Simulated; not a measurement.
# F11Bi2Ag, PBE: a self-consistent calculation at fixed positions

Program: an electronic-structure code (development build), plane waves with its own PAW datasets. The cell is a crystal's, with a point defect. It was generated, and needn't be a real material.

## Input

Lengths are in Å, energies in eV and positions fractional. Keys for the starting density, mixing and convergence are left out.

```yaml
crystal:
  lattice:
    - [5.138589, 0.007065, -0.008211]
    - [2.321805, 5.007128, 0.012703]
    - [0.15381, 2.295356, 8.519479]
  atoms:
    - { symbol: F, position: [0.333265, 0.24396, 0.223046] }
    - { symbol: F, position: [0.677337, 0.76157, 0.772678] }
    - { symbol: F, position: [0.13076, 0.777433, 0.290313] }
    - { symbol: F, position: [0.871852, 0.205549, 0.717928] }
    - { symbol: F, position: [0.667735, 0.761114, 0.134893] }
    - { symbol: F, position: [0.306173, 0.236768, 0.88382] }
    - { symbol: F, position: [0.775693, 0.236837, 0.371519] }
    - { symbol: Bi, position: [0.697681, 0.041801, 0.219057] }
    - { symbol: Bi, position: [0.294405, 0.971738, 0.778968] }
    - { symbol: F, position: [0.69434, 0.772838, 0.427701] }
    - { symbol: F, position: [0.325309, 0.226464, 0.565864] }
    - { symbol: F, position: [0.773526, 0.26539, 0.051379] }
    - { symbol: F, position: [0.198319, 0.749721, 0.952328] }
    - { symbol: Ag, position: [0.473966, 0.527576, 0.501939] }
kpoints:
  mp_grid: { grid: [4, 4, 2], shift: [0.0, 0.0, 0.5] }
magnetization:
  spin_polarized: false
scf:
  occupations: { method: gaussian, width: 0.0894 }
  lower_state_search: "off"
hamiltonian:
  pseudopotentials: { kind: paw }
  xc: pbe
basis:
  ecutwfc: 420
```

## Result

- Free energy: -41265.5993 eV per cell, -2947.5428 eV per atom (its zero depends on the PAW datasets)
- Energy extrapolated to zero smearing: -41265.5968 eV per cell
- Valence electrons: 126
- k-points at the start of the run: 16
- Spin: not polarised

Electrons near each atom are the smooth valence density's integral over a sphere (radii in Å: F 0.96, Bi 1.40, Ag 1.40). The spheres may overlap, only waves up to 11 Å⁻¹ are summed, and the values aren't ionic charges.

| Atom | Electrons |
|---|---|
| F 1 | 6.87 |
| F 2 | 6.76 |
| F 3 | 6.68 |
| F 4 | 6.67 |
| F 5 | 6.71 |
| F 6 | 6.72 |
| F 7 | 6.71 |
| Bi 8 | 14.06 |
| Bi 9 | 13.59 |
| F 10 | 6.73 |
| F 11 | 6.69 |
| F 12 | 6.77 |
| F 13 | 6.70 |
| Ag 14 | 17.91 |

Long-wave Fourier components of the smooth valence density, as its integral over the cell times exp(-iG·r), in electrons:

| h k l | d, Å | Re | Im |
|---|---|---|---|
| 0 0 1 | 8.512 | -8.24 | -5.66 |
| 0 1 0 | 4.827 | 12.0 | -4.42 |
| 0 1 1 | 4.773 | 17.7 | 1.38 |
| 1 0 0 | 4.636 | -25.3 | 3.92 |
| 1 1 0 | 4.432 | 7.48 | 0.58 |
| 0 0 2 | 4.256 | -8.99 | 6.06 |
| 1 0 -1 | 4.253 | -6.40 | -3.33 |
| 1 1 1 | 4.191 | 15.3 | -4.52 |
| 1 0 1 | 3.911 | 32.7 | -1.43 |
| 0 1 -1 | 3.792 | 14.1 | -0.01 |
| 0 1 2 | 3.714 | -41.6 | 2.97 |
| 1 1 -1 | 3.714 | -32.5 | 3.85 |
| 1 1 2 | 3.323 | 19.3 | 5.45 |
| 1 0 -2 | 3.303 | -20.6 | -7.71 |

This state isn't known to be the ground state.
